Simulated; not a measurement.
# Ho4Cd2Ge4, PBE: a self-consistent calculation at fixed positions

Program: an electronic-structure code (development build), plane waves with its own PAW datasets. The cell is a known structure type with other elements put in, then strained and with its atoms displaced. It was generated, and needn't be a real material.

## Input

Lengths are in Å, energies in eV and positions fractional. Keys for the starting density, mixing and convergence are left out.

```yaml
crystal:
  lattice:
    - [7.4351, 0.013577, 0.027404]
    - [0.013577, 7.428839, 0.022395]
    - [0.015711, 0.012839, 4.268188]
  atoms:
    - { symbol: Ho, position: [0.208913, 0.67588, 0.518781] }
    - { symbol: Ho, position: [0.323919, 0.201667, 0.51758] }
    - { symbol: Ho, position: [0.869871, 0.34725, 0.494192] }
    - { symbol: Ho, position: [0.66634, 0.82045, 0.50297] }
    - { symbol: Cd, position: [0.009441, 0.01916, 0.005819] }
    - { symbol: Cd, position: [0.502653, 0.50725, 0.014977] }
    - { symbol: Ge, position: [0.400276, 0.882971, 0.028266] }
    - { symbol: Ge, position: [0.121598, 0.370994, 0.015928] }
    - { symbol: Ge, position: [0.623309, 0.12418, 0.99988] }
    - { symbol: Ge, position: [0.871475, 0.628398, 0.016973] }
kpoints:
  mp_grid: { grid: [3, 3, 4], shift: [0.0, 0.0, 0.5] }
magnetization:
  spin_polarized: false
scf:
  occupations: { method: fermi_dirac }
  lower_state_search: "off"
hamiltonian:
  pseudopotentials: { kind: paw }
  xc: pbe
basis:
  ecutwfc: 420
```

## Result

- Free energy: -78962.6548 eV per cell, -7896.2655 eV per atom (its zero depends on the PAW datasets)
- Energy extrapolated to zero smearing: -78961.2671 eV per cell
- Valence electrons: 180
- k-points at the start of the run: 18
- Spin: not polarised

Electrons near each atom are the smooth valence density's integral over a sphere (radii in Å: Ho 1.40, Cd 1.40, Ge 1.40). The spheres may overlap, only waves up to 11 Å⁻¹ are summed, and the values aren't ionic charges.

| Atom | Electrons |
|---|---|
| Ho 1 | 18.93 |
| Ho 2 | 18.94 |
| Ho 3 | 18.98 |
| Ho 4 | 18.95 |
| Cd 5 | 18.71 |
| Cd 6 | 18.72 |
| Ge 7 | 13.06 |
| Ge 8 | 13.11 |
| Ge 9 | 12.93 |
| Ge 10 | 12.94 |

Long-wave Fourier components of the smooth valence density, as the integral over the cell of the density times exp(-iG·r), in electrons:

| h k l | d, Å | Re | Im |
|---|---|---|---|
| 1 0 0 | 7.435 | -1.69 | -4.02 |
| 0 1 0 | 7.429 | -4.88 | -1.39 |
| 1 1 0 | 5.265 | -11.1 | -8.77 |
| 1 -1 0 | 5.246 | -1.25 | 11.3 |
| 0 0 1 | 4.268 | 12.1 | -3.04 |
| 2 0 0 | 3.717 | 2.76 | 3.90 |
| 0 2 0 | 3.714 | -6.69 | 0.27 |
| 1 0 1 | 3.713 | 1.44 | 4.94 |
| 0 1 1 | 3.710 | 5.86 | -0.85 |
| 0 1 -1 | 3.691 | 4.61 | -3.15 |
| 1 0 -1 | 3.690 | -3.35 | 4.90 |
| 1 1 1 | 3.331 | 16.8 | -0.07 |
| 2 1 0 | 3.329 | 14.6 | -16.8 |
| 1 2 0 | 3.328 | -8.20 | 8.09 |

This state isn't known to be the ground state. Spin polarisation was switched off, and a magnetic state may lie much lower.
